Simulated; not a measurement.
# Mg3Tb, a composed functional: a self-consistent calculation at fixed positions

Program: an electronic-structure code (development build), plane waves with its own PAW datasets. The cell is a known structure type with other elements put in, at an estimated volume. It was generated, and needn't be a real material.

## Input

Lengths are in Å, energies in eV and positions fractional. Keys for the starting density, mixing and convergence are left out.

```yaml
crystal:
  lattice:
    - [4.129283, 0.0, 0.0]
    - [0.0, 4.129283, 0.0]
    - [0.0, 0.0, 4.129283]
  atoms:
    - { symbol: Mg, position: [0.0, 0.5, 0.5] }
    - { symbol: Mg, position: [0.5, 0.0, 0.5] }
    - { symbol: Mg, position: [0.5, 0.5, 0.0] }
    - { symbol: Tb, position: [0.0, 0.0, 0.0] }
kpoints:
  mp_grid: { grid: [3, 3, 3], shift: [0, 0, 0] }
magnetization:
  spin_polarized: false
scf:
  occupations: { method: fermi_dirac }
hamiltonian:
  pseudopotentials: { kind: paw }
  xc:
    exchange: pbe
    correlation: pbe
    exx: { coeff: 0.427, omega: 0.25 }
basis:
  ecutwfc: 420
```

## Result

The hybrid ran on the mesh above. Its free energy and density were then corrected to a 4×4×4 mesh, by adding the change that a PBE run showed between the two meshes.

- Free energy: -15710.2910 eV per cell, -3927.5728 eV per atom (its zero depends on the PAW datasets)
- Valence electrons: 49
- Spin: not polarised

Electrons near each atom are the smooth valence density's integral over a sphere (radii in Å: Mg 1.40, Tb 1.40). The spheres may overlap, only waves up to 11 Å⁻¹ are summed, and the values aren't ionic charges.

| Atom | Electrons |
|---|---|
| Mg 1 | 9.33 |
| Mg 2 | 9.33 |
| Mg 3 | 9.33 |
| Tb 4 | 17.01 |

Long-wave Fourier components of the smooth valence density, as its integral over the cell times exp(-iG·r), in electrons:

| h k l | d, Å | Re | Im |
|---|---|---|---|
| 0 0 1 | 4.129 | 6.11 | 0.00 |
| 0 1 0 | 4.129 | 6.11 | 0.00 |
| 1 0 0 | 4.129 | 6.11 | 0.00 |
| 0 1 1 | 2.920 | 4.08 | 0.00 |
| 0 1 -1 | 2.920 | 4.08 | 0.00 |
| 1 0 1 | 2.920 | 4.09 | 0.00 |
| 1 0 -1 | 2.920 | 4.07 | 0.00 |
| 1 1 0 | 2.920 | 4.08 | 0.00 |
| 1 -1 0 | 2.920 | 4.08 | 0.00 |
| 1 1 1 | 2.384 | 28.2 | 0.00 |
| 1 1 -1 | 2.384 | 28.2 | 0.00 |
| 1 -1 1 | 2.384 | 28.2 | 0.00 |
| 1 -1 -1 | 2.384 | 28.2 | 0.00 |
| 0 0 2 | 2.065 | 25.7 | 0.00 |

This state isn't known to be the ground state.
